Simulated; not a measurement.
# WN, a composed functional: a self-consistent calculation at fixed positions

Program: an electronic-structure code (development build), plane waves with its own PAW datasets. The cell is a known structure type with other elements put in, then strained and with its atoms displaced. It was generated, and needn't be a real material.

## Input

Lengths are in Å, energies in eV and positions fractional. Keys for the starting density, mixing and convergence are left out.

```yaml
crystal:
  lattice:
    - [2.982333, 0.006779, 0.0019]
    - [-1.485296, 2.565671, -0.019993]
    - [0.001855, -0.021474, 2.91508]
  atoms:
    - { symbol: W, position: [0.987901, 0.986291, 0.008911] }
    - { symbol: "N", position: [0.633058, 0.309219, 0.484951] }
kpoints:
  mp_grid: { grid: [4, 4, 4], shift: [0, 0, 0] }
magnetization:
  spin_polarized: false
scf:
  occupations: { method: fermi_dirac }
hamiltonian:
  pseudopotentials: { kind: paw }
  xc:
    exchange: hjs_pbesol
    correlation: pbesol
    exx: { coeff: 0.158, omega: 0.208 }
basis:
  ecutwfc: 420
```

## Result

The hybrid ran on the mesh above. Its free energy and density were then corrected to a 7×7×6 mesh, by adding the change that a PBEsol run showed between the two meshes.

- Free energy: -10657.5770 eV per cell, -5328.7885 eV per atom (its zero depends on the PAW datasets)
- Valence electrons: 19
- k-points at the start of the run: 36
- Spin: not polarised

Electrons near each atom are the smooth valence density's integral over a sphere (radii in Å: W 1.40, N 1.02). The spheres may overlap, only waves up to 11 Å⁻¹ are summed, and the values aren't ionic charges.

| Atom | Electrons |
|---|---|
| W 1 | 12.61 |
| N 2 | 4.93 |

Long-wave Fourier components of the smooth valence density, as the integral over the cell of the density times exp(-iG·r), in electrons:

| h k l | d, Å | Re | Im |
|---|---|---|---|
| 0 0 1 | 2.915 | 3.89 | -0.72 |
| 1 0 0 | 2.584 | 4.01 | 2.56 |
| 1 -1 0 | 2.574 | 4.63 | -2.60 |
| 0 1 0 | 2.569 | 4.83 | -2.13 |
| 0 1 -1 | 1.942 | 4.47 | 2.26 |
| 1 0 -1 | 1.940 | 4.76 | -1.08 |
| 1 -1 1 | 1.938 | 4.31 | 1.56 |
| 1 0 1 | 1.928 | 5.00 | -1.23 |
| 1 -1 -1 | 1.921 | 4.55 | 1.78 |
| 0 1 1 | 1.913 | 4.03 | 1.92 |
| 2 -1 0 | 1.491 | 2.71 | 0.39 |
| 1 1 0 | 1.488 | 2.65 | 0.64 |
| 1 -2 0 | 1.482 | 2.71 | -0.26 |
| 0 0 2 | 1.457 | 2.67 | -0.01 |

This state isn't known to be the ground state.
